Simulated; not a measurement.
# Fe10Y2, a composed functional +U: a self-consistent calculation at fixed positions

Program: an electronic-structure code (development build), plane waves with its own PAW datasets. The cell is strained, with displaced atoms. It was generated, and needn't be a real material.

## Input

Lengths are in Å, energies in eV and positions fractional. Keys for the starting density, mixing and convergence are left out.

```yaml
crystal:
  lattice:
    - [2.539172, 4.166436, -0.021857]
    - [-2.506312, 4.147463, 0.065865]
    - [-0.146263, 0.042364, 8.635064]
  atoms:
    - { symbol: Fe, position: [0.511291, 0.524602, 0.220103] }
    - { symbol: Fe, position: [0.41339, 0.51305, 0.758746] }
    - { symbol: Fe, position: [0.540963, 0.995869, 0.202558] }
    - { symbol: Fe, position: [0.54713, 0.982385, 0.739451] }
    - { symbol: Fe, position: [0.042921, 0.518145, 0.252971] }
    - { symbol: Fe, position: [0.00052, 0.497489, 0.750791] }
    - { symbol: "Y", position: [0.982401, 0.004074, 0.978274] }
    - { symbol: "Y", position: [0.979788, 0.004108, 0.498347] }
    - { symbol: Fe, position: [0.290385, 0.301435, 0.985235] }
    - { symbol: Fe, position: [0.306378, 0.307553, 0.507432] }
    - { symbol: Fe, position: [0.664736, 0.718117, 0.018294] }
    - { symbol: Fe, position: [0.648597, 0.681202, 0.507467] }
kpoints:
  mp_grid: { grid: [4, 4, 2], shift: [0.5, 0.5, 0.0] }
magnetization:
  spin_polarized: false
scf:
  occupations: { method: fermi_dirac }
  lower_state_search: "off"
hamiltonian:
  pseudopotentials: { kind: paw }
  xc: { exchange: { rpw86: 0.81, rpbe: 0.19 }, correlation: lda }
  hubbard:
    projectors: all-electron-ortho-atomic
    sites: [{ species: Fe, l: d, u_eff: 1.15 }]
basis:
  ecutwfc: 420
```

## Result

- Free energy: -53129.8095 eV per cell, -4427.4841 eV per atom (its zero depends on the PAW datasets)
- Energy extrapolated to zero smearing: -53129.3510 eV per cell
- Valence electrons: 182
- k-points at the start of the run: 16
- Spin: not polarised

Electrons near each atom are the smooth valence density's integral over a sphere (radii in Å: Fe 1.40, Y 1.40). The spheres may overlap, only waves up to 11 Å⁻¹ are summed, and the values aren't ionic charges.

| Atom | Electrons |
|---|---|
| Fe 1 | 15.86 |
| Fe 2 | 16.07 |
| Fe 3 | 16.22 |
| Fe 4 | 15.92 |
| Fe 5 | 15.77 |
| Fe 6 | 16.15 |
| Y 7 | 9.10 |
| Y 8 | 8.98 |
| Fe 9 | 16.03 |
| Fe 10 | 15.76 |
| Fe 11 | 16.30 |
| Fe 12 | 15.66 |

Eigenvalues of the Hubbard occupation matrices (for one spin):

- Fe 1 3d: 0.62 0.67 0.71 0.73 0.76
- Fe 2 3d: 0.63 0.67 0.70 0.73 0.75
- Fe 3 3d: 0.63 0.66 0.68 0.71 0.80
- Fe 4 3d: 0.61 0.67 0.68 0.72 0.80
- Fe 5 3d: 0.63 0.67 0.70 0.72 0.76
- Fe 6 3d: 0.65 0.67 0.69 0.73 0.75
- Fe 9 3d: 0.61 0.63 0.71 0.76 0.80
- Fe 10 3d: 0.59 0.66 0.71 0.74 0.81
- Fe 11 3d: 0.61 0.67 0.69 0.73 0.80
- Fe 12 3d: 0.60 0.68 0.70 0.73 0.79

Long-wave Fourier components of the smooth valence density, as its integral over the cell times exp(-iG·r), in electrons:

| h k l | d, Å | Re | Im |
|---|---|---|---|
| 0 0 1 | 8.631 | 6.74 | 3.22 |
| 1 0 0 | 4.327 | -32.8 | -3.82 |
| 0 0 2 | 4.315 | -9.62 | -13.2 |
| 0 1 0 | 4.297 | -29.3 | 6.01 |
| 1 1 0 | 4.157 | -50.1 | 10.0 |
| 1 0 -1 | 3.906 | -9.75 | -1.66 |
| 0 1 1 | 3.901 | 7.50 | 1.51 |
| 1 0 1 | 3.831 | 2.31 | 3.19 |
| 0 1 -1 | 3.794 | -0.77 | 0.75 |
| 1 1 1 | 3.760 | -8.77 | -0.70 |
| 1 1 -1 | 3.730 | 0.66 | 3.79 |
| 0 1 2 | 3.099 | 25.9 | -9.10 |
| 1 0 -2 | 3.093 | 1.91 | -14.1 |
| 1 0 2 | 3.019 | 16.2 | 15.7 |

This state isn't known to be the ground state.
